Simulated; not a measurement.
# Au4Na4Se8, PBE: a self-consistent calculation at fixed positions

Program: an electronic-structure code (development build), plane waves with its own PAW datasets. The cell is a crystal's, with a point defect. It was generated, and needn't be a real material.

## Input

Lengths are in Å, energies in eV and positions fractional. Keys for the starting density, mixing and convergence are left out.

```yaml
crystal:
  lattice:
    - [6.78771, -0.198448, 0.123885]
    - [-0.237706, 8.500627, -0.042859]
    - [-1.600028, 0.016935, 6.56667]
  atoms:
    - { symbol: Au, position: [0.1969, 0.623087, 0.994141] }
    - { symbol: Au, position: [0.799127, 0.121406, 0.478184] }
    - { symbol: Au, position: [0.767496, 0.366791, 0.987194] }
    - { symbol: Au, position: [0.196969, 0.860134, 0.489352] }
    - { symbol: Na, position: [0.41176, 0.836944, 0.243578] }
    - { symbol: Se, position: [0.580049, 0.330994, 0.264733] }
    - { symbol: Se, position: [0.572465, 0.153881, 0.718756] }
    - { symbol: Se, position: [0.425886, 0.652068, 0.731278] }
    - { symbol: Na, position: [0.284235, 0.381226, 0.4706] }
    - { symbol: Na, position: [0.722661, 0.858068, 0.039174] }
    - { symbol: Na, position: [0.726522, 0.655156, 0.528337] }
    - { symbol: Se, position: [0.303047, 0.143109, 0.979933] }
    - { symbol: Se, position: [0.006016, 0.56249, 0.228802] }
    - { symbol: Se, position: [0.024514, 0.073319, 0.278404] }
    - { symbol: Se, position: [0.024084, 0.436616, 0.784804] }
    - { symbol: Se, position: [0.955245, 0.930205, 0.730521] }
kpoints:
  mp_grid: { grid: [3, 2, 3], shift: [0.5, 0.5, 0.0] }
magnetization:
  spin_polarized: false
scf:
  occupations: { method: fermi_dirac }
  lower_state_search: "off"
hamiltonian:
  pseudopotentials: { kind: paw }
  xc: pbe
basis:
  ecutwfc: 420
```

## Result

- Free energy: -102297.6211 eV per cell, -6393.6013 eV per atom (its zero depends on the PAW datasets)
- Energy extrapolated to zero smearing: -102297.5083 eV per cell
- Valence electrons: 240
- k-points at the start of the run: 9
- Spin: not polarised

Electrons near each atom are the smooth valence density's integral over a sphere (radii in Å: Au 1.40, Na 1.40, Se 1.40). The spheres may overlap, only waves up to 11 Å⁻¹ are summed, and the values aren't ionic charges.

| Atom | Electrons |
|---|---|
| Au 1 | 18.16 |
| Au 2 | 18.05 |
| Au 3 | 17.89 |
| Au 4 | 17.86 |
| Na 5 | 8.50 |
| Se 6 | 14.95 |
| Se 7 | 14.94 |
| Se 8 | 14.98 |
| Na 9 | 8.33 |
| Na 10 | 8.22 |
| Na 11 | 8.29 |
| Se 12 | 14.66 |
| Se 13 | 15.16 |
| Se 14 | 15.18 |
| Se 15 | 15.25 |
| Se 16 | 14.97 |

Long-wave Fourier components of the smooth valence density, as the integral over the cell of the density times exp(-iG·r), in electrons:

| h k l | d, Å | Re | Im |
|---|---|---|---|
| 0 1 0 | 8.490 | -0.44 | -9.83 |
| 1 0 0 | 6.616 | 20.7 | -3.20 |
| 0 0 1 | 6.595 | 1.56 | 4.50 |
| 1 -1 0 | 5.371 | -31.6 | -5.26 |
| 1 0 -1 | 5.285 | 0.16 | 0.84 |
| 0 1 -1 | 5.230 | -22.0 | -5.28 |
| 0 1 1 | 5.187 | -34.6 | -6.36 |
| 1 1 0 | 5.078 | 34.1 | 15.3 |
| 1 -1 -1 | 4.568 | -2.14 | -6.51 |
| 1 1 -1 | 4.410 | -19.6 | 0.88 |
| 0 2 0 | 4.245 | 5.43 | -12.0 |
| 1 0 1 | 4.230 | -1.29 | -12.8 |
| 1 -1 1 | 3.852 | -32.4 | -7.81 |
| 1 1 1 | 3.724 | -36.7 | -8.41 |

This state isn't known to be the ground state.
